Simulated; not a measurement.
# SnNbRh, a composed functional: a self-consistent calculation at fixed positions

Program: an electronic-structure code (development build), plane waves with its own PAW datasets. The cell matches entry 1523921 of the Crystallography Open Database, at 1.028 times its volume per atom.

## Input

Lengths are in Å, energies in eV and positions fractional. Keys for the starting density, mixing and convergence are left out.

```yaml
crystal:
  lattice:
    - [0.0, 3.094196, 3.094196]
    - [3.094196, 0.0, 3.094196]
    - [3.094196, 3.094196, 0.0]
  atoms:
    - { symbol: Sn, position: [0.25, 0.25, 0.25] }
    - { symbol: Nb, position: [0.0, 0.0, 0.0] }
    - { symbol: Rh, position: [0.5, 0.5, 0.5] }
kpoints:
  mp_grid: { grid: [5, 5, 5], shift: [0.0, 0.0, 0.0] }
magnetization:
  spin_polarized: false
scf:
  occupations: { method: fermi_dirac, width: 0.0513 }
  lower_state_search: "off"
hamiltonian:
  pseudopotentials: { kind: paw }
  xc:
    exchange: { pbe: { weight: 1.0, kappa: 0.476, mu: 0.2267 } }
    correlation: pbesol
basis:
  ecutwfc: 420
```

## Result

- Free energy: -16989.4923 eV per cell, -5663.1641 eV per atom (its zero depends on the PAW datasets)
- Energy extrapolated to zero smearing: -16989.4711 eV per cell
- Valence electrons: 44
- k-points at the start of the run: 10
- Spin: not polarised

Electrons near each atom are the smooth valence density's integral over a sphere (radii in Å: Sn 1.40, Nb 1.40, Rh 1.40). The spheres may overlap, only waves up to 11 Å⁻¹ are summed, and the values aren't ionic charges.

| Atom | Electrons |
|---|---|
| Sn 1 | 12.84 |
| Nb 2 | 11.29 |
| Rh 3 | 16.28 |

Long-wave Fourier components of the smooth valence density, as its integral over the cell times exp(-iG·r), in electrons:

| h k l | d, Å | Re | Im |
|---|---|---|---|
| 0 0 1 | 3.573 | -4.20 | -9.33 |
| 0 1 0 | 3.573 | -4.20 | -9.33 |
| 1 0 0 | 3.573 | -4.20 | -9.33 |
| 1 1 1 | 3.573 | -4.20 | 9.33 |
| 0 1 1 | 3.094 | 9.53 | 0.00 |
| 1 0 1 | 3.094 | 9.53 | 0.00 |
| 1 1 0 | 3.094 | 9.53 | 0.00 |
| 1 2 1 | 2.188 | 17.8 | 0.00 |
| 2 1 1 | 2.188 | 17.8 | 0.00 |
| 0 1 -1 | 2.188 | 17.8 | 0.00 |
| 1 0 -1 | 2.188 | 17.8 | 0.00 |
| 1 1 2 | 2.188 | 17.8 | 0.00 |
| 1 -1 0 | 2.188 | 17.8 | 0.00 |
| 0 1 2 | 1.866 | -2.66 | 4.63 |

This state isn't known to be the ground state.
